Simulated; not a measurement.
# K7F8, PBE: a self-consistent calculation at fixed positions

Program: an electronic-structure code (development build), plane waves with its own PAW datasets. The cell is a crystal's, with a point defect. It was generated, and needn't be a real material.

## Input

Lengths are in Å, energies in eV and positions fractional. Keys for the starting density, mixing and convergence are left out.

```yaml
crystal:
  lattice:
    - [0.0, 5.38058905, 5.38058905]
    - [5.38058905, 0.0, 5.38058905]
    - [5.38058905, 5.38058905, 0.0]
  atoms:
    - { symbol: K, position: [0.0, 0.0, 0.5] }
    - { symbol: K, position: [0.0, 0.5, 0.0] }
    - { symbol: K, position: [0.0, 0.5, 0.5] }
    - { symbol: K, position: [0.5, 0.0, 0.0] }
    - { symbol: K, position: [0.5, 0.0, 0.5] }
    - { symbol: K, position: [0.5, 0.5, 0.0] }
    - { symbol: K, position: [0.5, 0.5, 0.5] }
    - { symbol: F, position: [0.25, 0.25, 0.25] }
    - { symbol: F, position: [0.25, 0.25, 0.75], spin: 0.06 }
    - { symbol: F, position: [0.25, 0.75, 0.25], spin: 0.06 }
    - { symbol: F, position: [0.25, 0.75, 0.75], spin: -0.06 }
    - { symbol: F, position: [0.75, 0.25, 0.25], spin: -0.06 }
    - { symbol: F, position: [0.75, 0.25, 0.75], spin: -0.06 }
    - { symbol: F, position: [0.75, 0.75, 0.25], spin: -0.06 }
    - { symbol: F, position: [0.75, 0.75, 0.75] }
kpoints:
  mp_grid: { grid: [3, 3, 3], shift: [0.0, 0.0, 0.0] }
magnetization:
  spin_polarized: true
scf:
  occupations: { method: fermi_dirac }
  lower_state_search: "off"
hamiltonian:
  pseudopotentials: { kind: paw }
  xc: pbe
basis:
  ecutwfc: 420
```

## Result

- Free energy: -17246.8502 eV per cell, -1149.7900 eV per atom (its zero depends on the PAW datasets)
- Valence electrons: 119
- Spin: collinear
- Total spin moment of the cell: about -0.5 μB

Electrons near each atom are the smooth valence density's integral over a sphere (radii in Å: K 1.40, F 0.96). The spheres may overlap, only waves up to 11 Å⁻¹ are summed, and the values aren't ionic charges. The spin moments are the program's own, from other spheres that don't overlap.

| Atom | Electrons | Spin moment, μB |
|---|---|---|
| K 1 | 7.86 | 0.00 |
| K 2 | 7.86 | 0.00 |
| K 3 | 7.86 | 0.00 |
| K 4 | 7.86 | 0.00 |
| K 5 | 7.86 | 0.00 |
| K 6 | 7.86 | 0.00 |
| K 7 | 7.87 | 0.00 |
| F 8 | 6.67 | 0.00 |
| F 9 | 6.63 | -0.09 |
| F 10 | 6.63 | -0.09 |
| F 11 | 6.63 | -0.09 |
| F 12 | 6.63 | -0.09 |
| F 13 | 6.63 | -0.09 |
| F 14 | 6.63 | -0.09 |
| F 15 | 6.67 | 0.00 |

Long-wave Fourier components of the smooth valence density, as its integral over the cell times exp(-iG·r), in electrons:

| h k l | d, Å | Re | Im |
|---|---|---|---|
| 0 0 1 | 6.213 | -7.42 | 0.00 |
| 0 1 0 | 6.213 | -7.42 | 0.00 |
| 1 0 0 | 6.213 | -7.42 | 0.00 |
| 1 1 1 | 6.213 | -7.42 | 0.00 |
| 0 1 1 | 5.381 | -7.15 | 0.00 |
| 1 0 1 | 5.381 | -7.15 | 0.00 |
| 1 1 0 | 5.381 | -7.15 | 0.00 |
| 0 1 -1 | 3.805 | -5.98 | 0.00 |
| 1 0 -1 | 3.805 | -5.98 | 0.00 |
| 1 1 2 | 3.805 | -5.98 | 0.00 |
| 1 2 1 | 3.805 | -5.98 | 0.00 |
| 1 -1 0 | 3.805 | -5.98 | 0.00 |
| 2 1 1 | 3.805 | -5.98 | 0.00 |
| 0 1 2 | 3.245 | -5.40 | 0.00 |

This state isn't known to be the ground state.
